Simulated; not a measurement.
# SrCl, PBE: a self-consistent calculation at fixed positions

Program: an electronic-structure code (development build), plane waves with its own PAW datasets. The cell is a known structure type with other elements put in, at an estimated volume. It was generated, and needn't be a real material.

## Input

Lengths are in Å, energies in eV and positions fractional. Keys for the starting density, mixing and convergence are left out.

```yaml
crystal:
  lattice:
    - [3.912911, 0.0, 0.0]
    - [0.0, 3.912911, 0.0]
    - [0.0, 0.0, 3.912911]
  atoms:
    - { symbol: Sr, position: [0.0, 0.0, 0.0] }
    - { symbol: Cl, position: [0.5, 0.5, 0.5] }
kpoints:
  mp_grid: { grid: [5, 5, 5], shift: [0.5, 0.5, 0.5] }
magnetization:
  spin_polarized: false
scf:
  occupations: { method: methfessel_paxton, width: 0.0539 }
  lower_state_search: "off"
hamiltonian:
  pseudopotentials: { kind: paw }
  xc: pbe
basis:
  ecutwfc: 420
```

## Result

- Free energy: -4626.2162 eV per cell, -2313.1081 eV per atom (its zero depends on the PAW datasets)
- Energy extrapolated to zero smearing: -4626.2157 eV per cell
- Valence electrons: 17
- k-points at the start of the run: 10
- Spin: not polarised

Electrons near each atom are the smooth valence density's integral over a sphere (radii in Å: Sr 1.40, Cl 1.28). The spheres may overlap, only waves up to 11 Å⁻¹ are summed, and the values aren't ionic charges.

| Atom | Electrons |
|---|---|
| Sr 1 | 8.03 |
| Cl 2 | 6.17 |

Long-wave Fourier components of the smooth valence density, as its integral over the cell times exp(-iG·r), in electrons:

| h k l | d, Å | Re | Im |
|---|---|---|---|
| 0 0 1 | 3.913 | 1.28 | 0.00 |
| 0 1 0 | 3.913 | 1.28 | 0.00 |
| 1 0 0 | 3.913 | 1.28 | 0.00 |
| 0 1 1 | 2.767 | 7.25 | 0.00 |
| 0 1 -1 | 2.767 | 7.25 | 0.00 |
| 1 0 1 | 2.767 | 7.25 | 0.00 |
| 1 0 -1 | 2.767 | 7.25 | 0.00 |
| 1 1 0 | 2.767 | 7.25 | 0.00 |
| 1 -1 0 | 2.767 | 7.25 | 0.00 |
| 1 1 1 | 2.259 | 1.03 | 0.00 |
| 1 1 -1 | 2.259 | 1.03 | 0.00 |
| 1 -1 1 | 2.259 | 1.03 | 0.00 |
| 1 -1 -1 | 2.259 | 1.03 | 0.00 |
| 0 0 2 | 1.956 | 3.49 | 0.00 |

This state isn't known to be the ground state.
